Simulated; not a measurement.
# GdMg3, r2SCAN: a self-consistent calculation at fixed positions

Program: an electronic-structure code (development build), plane waves with its own PAW datasets. The cell matches entry 1523327 of the Crystallography Open Database, at 0.984 times its volume per atom.

## Input

Lengths are in Å, energies in eV and positions fractional. Keys for the starting density, mixing and convergence are left out.

```yaml
crystal:
  lattice:
    - [0.0, 3.63505555, 3.63505555]
    - [3.63505555, 0.0, 3.63505555]
    - [3.63505555, 3.63505555, 0.0]
  atoms:
    - { symbol: Gd, position: [0.0, 0.0, 0.0] }
    - { symbol: Mg, position: [0.5, 0.5, 0.5] }
    - { symbol: Mg, position: [0.25, 0.25, 0.25] }
    - { symbol: Mg, position: [0.75, 0.75, 0.75] }
kpoints:
  mp_grid: { grid: [4, 4, 4], shift: [0.0, 0.0, 0.0] }
magnetization:
  spin_polarized: false
scf:
  occupations: { method: fermi_dirac }
  lower_state_search: standard
hamiltonian:
  pseudopotentials: { kind: paw }
  xc: r2scan
basis:
  ecutwfc: 500
```

## Result

- Free energy: -15117.8021 eV per cell, -3779.4505 eV per atom (its zero depends on the PAW datasets)
- Energy extrapolated to zero smearing: -15117.6910 eV per cell
- Valence electrons: 48
- k-points at the start of the run: 36 (the crystal's symmetry wasn't imposed)
- Spin: not polarised

Electrons near each atom are the smooth valence density's integral over a sphere (radii in Å: Gd 1.40, Mg 1.40). The spheres may overlap, only waves up to 11 Å⁻¹ are summed, and the values aren't ionic charges.

| Atom | Electrons |
|---|---|
| Gd 1 | 15.91 |
| Mg 2 | 8.91 |
| Mg 3 | 8.94 |
| Mg 4 | 8.94 |

Long-wave Fourier components of the smooth valence density, as its integral over the cell times exp(-iG·r), in electrons:

| h k l | d, Å | Re | Im |
|---|---|---|---|
| 0 0 1 | 4.197 | 5.05 | 0.00 |
| 0 1 0 | 4.197 | 5.05 | 0.00 |
| 1 0 0 | 4.197 | 5.05 | 0.00 |
| 1 1 1 | 4.197 | 5.05 | 0.00 |
| 0 1 1 | 3.635 | 4.43 | 0.00 |
| 1 0 1 | 3.635 | 4.43 | 0.00 |
| 1 1 0 | 3.635 | 4.43 | 0.00 |
| 0 1 -1 | 2.570 | 28.8 | 0.00 |
| 1 0 -1 | 2.570 | 28.8 | 0.00 |
| 1 1 2 | 2.570 | 28.8 | 0.00 |
| 1 2 1 | 2.570 | 28.8 | 0.00 |
| 1 -1 0 | 2.570 | 28.8 | 0.00 |
| 2 1 1 | 2.570 | 28.8 | 0.00 |
| 0 1 2 | 2.192 | 1.60 | 0.00 |

This state isn't known to be the ground state.
